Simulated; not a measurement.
# O2AlCu, r2SCAN0: a self-consistent calculation at fixed positions

Program: an electronic-structure code (development build), plane waves with its own PAW datasets. The cell is a crystal's, with a point defect. It was generated, and needn't be a real material.

## Input

Lengths are in Å, energies in eV and positions fractional. Keys for the starting density, mixing and convergence are left out.

```yaml
crystal:
  lattice:
    - [0.035245, 2.700751, -0.010296]
    - [2.929229, -1.312258, -0.010364]
    - [1.787757, 0.043231, -5.465951]
  atoms:
    - { symbol: O, position: [0.113392, 0.234165, 0.330574], spin: 0.0 }
    - { symbol: O, position: [0.878215, 0.689458, 0.660878], spin: 0.0 }
    - { symbol: Al, position: [0.992621, 0.972043, 0.021955], spin: 0.0 }
    - { symbol: Cu, position: [0.578111, 0.995729, 0.519759], spin: 1.0 }
kpoints:
  mp_grid: { grid: [4, 4, 2], shift: [0, 0, 0] }
magnetization:
  spin_polarized: true
scf:
  occupations: { method: fermi_dirac }
hamiltonian:
  pseudopotentials: { kind: paw }
  xc: r2scan0
basis:
  ecutwfc: 500
```

## Result

The hybrid ran on the mesh above. Its free energy and density were then corrected to a 7×6×4 mesh, by adding the change that an r2SCAN run showed between the two meshes.

- Free energy: -8300.4364 eV per cell, -2075.1091 eV per atom (its zero depends on the PAW datasets)
- Valence electrons: 34
- k-points at the start of the run: 20
- Spin: collinear, with every site's spin moment under 0.01 μB

Electrons near each atom are the smooth valence density's integral over a sphere (radii in Å: O 0.95, Al 1.40, Cu 1.40). The spheres may overlap, only waves up to 11 Å⁻¹ are summed, and the values aren't ionic charges.

| Atom | Electrons |
|---|---|
| O 1 | 5.95 |
| O 2 | 5.96 |
| Al 3 | 1.85 |
| Cu 4 | 21.65 |

Long-wave Fourier components of the smooth valence density, as its integral over the cell times exp(-iG·r), in electrons:

| h k l | d, Å | Re | Im |
|---|---|---|---|
| 0 0 1 | 5.456 | -20.9 | 1.75 |
| 0 1 1 | 2.885 | -20.2 | -0.43 |
| 0 1 0 | 2.796 | 13.1 | 0.18 |
| 0 0 2 | 2.728 | 9.62 | -3.67 |
| 1 0 0 | 2.453 | -5.91 | 6.31 |
| 1 -1 0 | 2.410 | -7.20 | 5.51 |
| 1 0 1 | 2.370 | 3.10 | -7.76 |
| 0 1 2 | 2.360 | 19.0 | -0.77 |
| 1 -1 -1 | 2.319 | 4.37 | -3.10 |
| 0 1 -1 | 2.220 | -5.65 | -0.45 |
| 1 0 -1 | 2.125 | 12.4 | -4.25 |
| 1 -1 1 | 2.106 | 12.1 | -7.55 |
| 1 0 2 | 1.972 | -7.18 | 7.67 |
| 1 -1 -2 | 1.935 | -8.42 | 2.26 |

This state isn't known to be the ground state.
